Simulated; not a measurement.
# Dy2O10BaTa3, r2SCAN: a self-consistent calculation at fixed positions

Program: an electronic-structure code (development build), plane waves with its own PAW datasets. The cell is a known structure type with other elements put in, at an estimated volume. It was generated, and needn't be a real material.

## Input

Lengths are in Å, energies in eV and positions fractional. Keys for the starting density, mixing and convergence are left out.

```yaml
crystal:
  lattice:
    - [3.878032, 0.0, 0.0]
    - [0.0, 3.878032, 0.0]
    - [0.0, 0.0, 15.124858]
  atoms:
    - { symbol: Dy, position: [0.5, 0.5, 0.146] }
    - { symbol: Dy, position: [0.5, 0.5, 0.854] }
    - { symbol: O, position: [0.0, 0.0, 0.404] }
    - { symbol: O, position: [0.0, 0.0, 0.596] }
    - { symbol: O, position: [0.0, 0.5, 0.264] }
    - { symbol: O, position: [0.5, 0.0, 0.264] }
    - { symbol: O, position: [0.0, 0.5, 0.736] }
    - { symbol: O, position: [0.5, 0.0, 0.736] }
    - { symbol: O, position: [0.0, 0.5, 0.0] }
    - { symbol: O, position: [0.5, 0.0, 0.0] }
    - { symbol: O, position: [0.0, 0.0, 0.122] }
    - { symbol: O, position: [0.0, 0.0, 0.878] }
    - { symbol: Ba, position: [0.5, 0.5, 0.5] }
    - { symbol: Ta, position: [0.0, 0.0, 0.0] }
    - { symbol: Ta, position: [0.0, 0.0, 0.2835] }
    - { symbol: Ta, position: [0.0, 0.0, 0.7165] }
kpoints:
  mp_grid: { grid: [5, 5, 2], shift: [0.5, 0.5, 0.5] }
magnetization:
  spin_polarized: false
scf:
  occupations: { method: fermi_dirac }
  lower_state_search: standard
hamiltonian:
  pseudopotentials: { kind: paw }
  xc: r2scan
basis:
  ecutwfc: 500
```

## Result

- Free energy: -62733.5171 eV per cell, -3920.8448 eV per atom (its zero depends on the PAW datasets)
- Energy extrapolated to zero smearing: -62733.1299 eV per cell
- Valence electrons: 149
- k-points at the start of the run: 25 (the crystal's symmetry wasn't imposed)
- Spin: not polarised

Electrons near each atom are the smooth valence density's integral over a sphere (radii in Å: Dy 1.40, O 0.95, Ba 1.40, Ta 1.40). The spheres may overlap, only waves up to 11 Å⁻¹ are summed, and the values aren't ionic charges.

| Atom | Electrons |
|---|---|
| Dy 1 | 17.81 |
| Dy 2 | 17.81 |
| O 3 | 5.75 |
| O 4 | 5.75 |
| O 5 | 5.86 |
| O 6 | 5.86 |
| O 7 | 5.86 |
| O 8 | 5.86 |
| O 9 | 5.89 |
| O 10 | 5.89 |
| O 11 | 5.84 |
| O 12 | 5.84 |
| Ba 13 | 7.32 |
| Ta 14 | 12.76 |
| Ta 15 | 12.17 |
| Ta 16 | 12.17 |

Long-wave Fourier components of the smooth valence density, as its integral over the cell times exp(-iG·r), in electrons:

| h k l | d, Å | Re | Im |
|---|---|---|---|
| 0 0 1 | 15.125 | 30.1 | 0.00 |
| 0 0 2 | 7.562 | -17.4 | 0.00 |
| 0 0 3 | 5.042 | -3.59 | 0.00 |
| 0 1 0 | 3.878 | 10.8 | 0.00 |
| 1 0 0 | 3.878 | 10.8 | 0.00 |
| 0 0 4 | 3.781 | 10.0 | 0.00 |
| 0 1 1 | 3.756 | -9.37 | 0.00 |
| 0 1 -1 | 3.756 | -9.37 | 0.00 |
| 1 0 1 | 3.756 | -9.37 | 0.00 |
| 1 0 -1 | 3.756 | -9.37 | 0.00 |
| 0 1 2 | 3.451 | 0.85 | 0.00 |
| 0 1 -2 | 3.451 | 0.85 | 0.00 |
| 1 0 2 | 3.451 | 0.85 | 0.00 |
| 1 0 -2 | 3.451 | 0.85 | 0.00 |

This state isn't known to be the ground state.
